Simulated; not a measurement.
# Ni2S2Tl, PBE +U with spin-orbit coupling: a self-consistent calculation at fixed positions

Program: an electronic-structure code (development build), plane waves with its own PAW datasets. The cell is a known structure type with other elements put in, at an estimated volume. It was generated, and needn't be a real material.

## Input

Lengths are in Å, energies in eV and positions fractional. Keys for the starting density, mixing and convergence are left out.

```yaml
crystal:
  lattice:
    - [0.0, 3.733462, 0.0]
    - [3.733462, 0.0, 0.0]
    - [1.866731, 1.866731, -6.475133]
  atoms:
    - { symbol: Ni, position: [0.75, 0.25, 0.5], spin: 2, spin_axis: [0.0, 1.0, 0.0] }
    - { symbol: Ni, position: [0.25, 0.75, 0.5], spin: 2, spin_axis: [0.0, 1.0, 0.0] }
    - { symbol: S, position: [0.36, 0.36, 0.28] }
    - { symbol: S, position: [0.64, 0.64, 0.72] }
    - { symbol: Tl, position: [0.0, 0.0, 0.0] }
kpoints:
  mp_grid: { grid: [5, 5, 3], shift: [0.5, 0.5, 0.0] }
magnetization:
  noncollinear: true
  spin_orbit: true
scf:
  occupations: { method: fermi_dirac, width: 0.0107 }
hamiltonian:
  pseudopotentials: { kind: paw_fr }
  xc: pbe
  hubbard:
    sites: [{ species: Ni, l: d, u_eff: 6.31 }]
    projectors: all-electron-ortho-atomic
basis:
  ecutwfc: 420
```

## Result

- Free energy: -24961.0156 eV per cell, -4992.2031 eV per atom (its zero depends on the PAW datasets)
- Energy extrapolated to zero smearing: -24961.0153 eV per cell
- Valence electrons: 61
- k-points at the start of the run: 75 (the crystal's symmetry wasn't imposed)
- Spin: spinor wavefunctions
- Total spin moment of the cell: about (0.5, -0.1, 0.1) μB

Electrons near each atom are the smooth valence density's integral over a sphere (radii in Å: Ni 1.38, S 1.32, Tl 1.40). The spheres may overlap, only waves up to 11 Å⁻¹ are summed, and the values aren't ionic charges. The spin moments are the program's own, under a smooth weight round each atom that overlaps its neighbours', so an atom can show some of a neighbour's spin and they needn't add up to the total.

| Atom | Electrons | Spin moment (x, y, z), μB |
|---|---|---|
| Ni 1 | 17.76 | 0.24, -0.02, 0.03 |
| Ni 2 | 17.76 | 0.24, -0.02, 0.03 |
| S 3 | 5.41 | 0.01, 0.00, 0.01 |
| S 4 | 5.41 | 0.01, 0.00, 0.01 |
| Tl 5 | 11.23 | 0.00, 0.00, 0.00 |

Eigenvalues of the Hubbard occupation matrices (spin and orbital together):

- Ni 1 3d: 0.07 0.93 0.94 0.97 0.97 0.97 0.98 0.98 0.98 0.98
- Ni 2 3d: 0.07 0.93 0.94 0.97 0.97 0.97 0.98 0.98 0.98 0.98

Long-wave Fourier components of the smooth valence density, as its integral over the cell times exp(-iG·r), in electrons:

| h k l | d, Å | Re | Im |
|---|---|---|---|
| 0 0 1 | 6.475 | -24.4 | 0.00 |
| 0 1 0 | 3.587 | 3.83 | 0.00 |
| 0 1 1 | 3.587 | 3.82 | 0.00 |
| 1 0 0 | 3.587 | 3.80 | 0.00 |
| 1 0 1 | 3.587 | 3.80 | 0.00 |
| 0 0 2 | 3.238 | 30.1 | 0.00 |
| 0 1 -1 | 2.824 | 10.5 | 0.00 |
| 1 0 -1 | 2.824 | 10.6 | 0.00 |
| 0 1 2 | 2.824 | 10.5 | 0.00 |
| 1 0 2 | 2.824 | 10.6 | 0.00 |
| 1 1 1 | 2.640 | -15.5 | 0.00 |
| 1 -1 0 | 2.640 | -15.5 | 0.00 |
| 1 1 0 | 2.445 | 29.1 | 0.00 |
| 1 1 2 | 2.445 | 29.1 | 0.00 |

This state isn't known to be the ground state.
